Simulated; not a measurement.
# Ni3N, PBE: a self-consistent calculation at fixed positions

Program: an electronic-structure code (development build), plane waves with its own PAW datasets. The cell is a known structure type with other elements put in, then strained and with its atoms displaced. It was generated, and needn't be a real material.

## Input

Lengths are in Å, energies in eV and positions fractional. Keys for the starting density, mixing and convergence are left out.

```yaml
crystal:
  lattice:
    - [3.62095, 0.008037, -0.007502]
    - [0.008037, 3.640872, 0.000153]
    - [-0.007502, 0.000153, 3.624523]
  atoms:
    - { symbol: Ni, position: [0.486024, 0.014874, 0.980892] }
    - { symbol: Ni, position: [0.009399, 0.483476, 0.018104] }
    - { symbol: Ni, position: [0.995667, 0.011069, 0.507387] }
    - { symbol: "N", position: [0.00905, 0.005471, 0.970768] }
kpoints:
  mp_grid: { grid: [5, 5, 5], shift: [0.5, 0.5, 0.5] }
magnetization:
  spin_polarized: false
scf:
  occupations: { method: fermi_dirac }
  lower_state_search: "off"
hamiltonian:
  pseudopotentials: { kind: paw }
  xc: pbe
basis:
  ecutwfc: 420
```

## Result

- Free energy: -17901.8372 eV per cell, -4475.4593 eV per atom (its zero depends on the PAW datasets)
- Energy extrapolated to zero smearing: -17901.7774 eV per cell
- Valence electrons: 59
- k-points at the start of the run: 63
- Spin: not polarised

Electrons near each atom are the smooth valence density's integral over a sphere (radii in Å: Ni 1.38, N 1.02). The spheres may overlap, only waves up to 11 Å⁻¹ are summed, and the values aren't ionic charges.

| Atom | Electrons |
|---|---|
| Ni 1 | 18.46 |
| Ni 2 | 18.38 |
| Ni 3 | 18.52 |
| N 4 | 5.53 |

Long-wave Fourier components of the smooth valence density, as its integral over the cell times exp(-iG·r), in electrons:

| h k l | d, Å | Re | Im |
|---|---|---|---|
| 0 1 0 | 3.641 | 18.4 | -4.08 |
| 0 0 1 | 3.624 | 18.1 | 1.48 |
| 1 0 0 | 3.621 | 18.4 | -1.99 |
| 1 1 0 | 2.573 | -9.65 | -1.32 |
| 0 1 1 | 2.569 | -9.58 | 2.34 |
| 0 1 -1 | 2.568 | -9.68 | -5.73 |
| 1 0 -1 | 2.567 | -9.68 | -0.57 |
| 1 -1 0 | 2.562 | -9.30 | 0.92 |
| 1 0 1 | 2.556 | -9.53 | -4.10 |
| 1 1 -1 | 2.101 | -30.3 | -1.05 |
| 1 1 1 | 2.095 | -30.3 | 0.68 |
| 1 -1 -1 | 2.095 | -30.3 | -2.16 |
| 1 -1 1 | 2.089 | -29.5 | -0.43 |
| 0 2 0 | 1.820 | 30.2 | -1.22 |

This state isn't known to be the ground state.
